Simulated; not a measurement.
# Bi2Ce4Ge4, r2SCAN: a self-consistent calculation at fixed positions

Program: an electronic-structure code (development build), plane waves with its own PAW datasets. The cell is a known structure type with other elements put in, at an estimated volume. It was generated, and needn't be a real material.

## Input

Lengths are in Å, energies in eV and positions fractional. Keys for the starting density, mixing and convergence are left out.

```yaml
crystal:
  lattice:
    - [7.795852, 0.0, 0.0]
    - [0.0, 7.795852, 0.0]
    - [0.0, 0.0, 4.515884]
  atoms:
    - { symbol: Bi, position: [0.0, 0.0, 0.0] }
    - { symbol: Bi, position: [0.5, 0.5, 0.0] }
    - { symbol: Ce, position: [0.17965, 0.67965, 0.5] }
    - { symbol: Ce, position: [0.32035, 0.17965, 0.5] }
    - { symbol: Ce, position: [0.82035, 0.32035, 0.5] }
    - { symbol: Ce, position: [0.67965, 0.82035, 0.5] }
    - { symbol: Ge, position: [0.38192, 0.88192, 0.0] }
    - { symbol: Ge, position: [0.11808, 0.38192, 0.0] }
    - { symbol: Ge, position: [0.61808, 0.11808, 0.0] }
    - { symbol: Ge, position: [0.88192, 0.61808, 0.0] }
kpoints:
  mp_grid: { grid: [3, 3, 4], shift: [0.5, 0.5, 0.0] }
magnetization:
  spin_polarized: false
scf:
  occupations: { method: fermi_dirac }
  lower_state_search: standard
hamiltonian:
  pseudopotentials: { kind: paw }
  xc: r2scan
basis:
  ecutwfc: 500
```

## Result

- Free energy: -68399.1894 eV per cell, -6839.9189 eV per atom (its zero depends on the PAW datasets)
- Energy extrapolated to zero smearing: -68398.7301 eV per cell
- Valence electrons: 134
- k-points at the start of the run: 9
- Spin: not polarised

Electrons near each atom are the smooth valence density's integral over a sphere (radii in Å: Bi 1.40, Ce 1.40, Ge 1.40). The spheres may overlap, only waves up to 11 Å⁻¹ are summed, and the values aren't ionic charges.

| Atom | Electrons |
|---|---|
| Bi 1 | 12.91 |
| Bi 2 | 12.91 |
| Ce 3 | 9.27 |
| Ce 4 | 9.27 |
| Ce 5 | 9.27 |
| Ce 6 | 9.27 |
| Ge 7 | 12.94 |
| Ge 8 | 12.94 |
| Ge 9 | 12.94 |
| Ge 10 | 12.94 |

Long-wave Fourier components of the smooth valence density, as its integral over the cell times exp(-iG·r), in electrons:

| h k l | d, Å | Re | Im |
|---|---|---|---|
| 1 1 0 | 5.513 | -9.08 | 0.00 |
| 1 -1 0 | 5.513 | -9.08 | 0.00 |
| 0 0 1 | 4.516 | 38.8 | 0.00 |
| 0 2 0 | 3.898 | 7.37 | 0.00 |
| 2 0 0 | 3.898 | 7.37 | 0.00 |
| 1 1 1 | 3.493 | -0.25 | 0.00 |
| 1 1 -1 | 3.493 | -0.25 | 0.00 |
| 1 -1 1 | 3.493 | -0.25 | 0.00 |
| 1 -1 -1 | 3.493 | -0.25 | 0.00 |
| 1 2 0 | 3.486 | 12.6 | 0.00 |
| 1 -2 0 | 3.486 | -12.6 | 0.00 |
| 2 1 0 | 3.486 | -12.6 | 0.00 |
| 2 -1 0 | 3.486 | 12.6 | 0.00 |
| 0 2 1 | 2.951 | 29.9 | 0.00 |

This state isn't known to be the ground state.
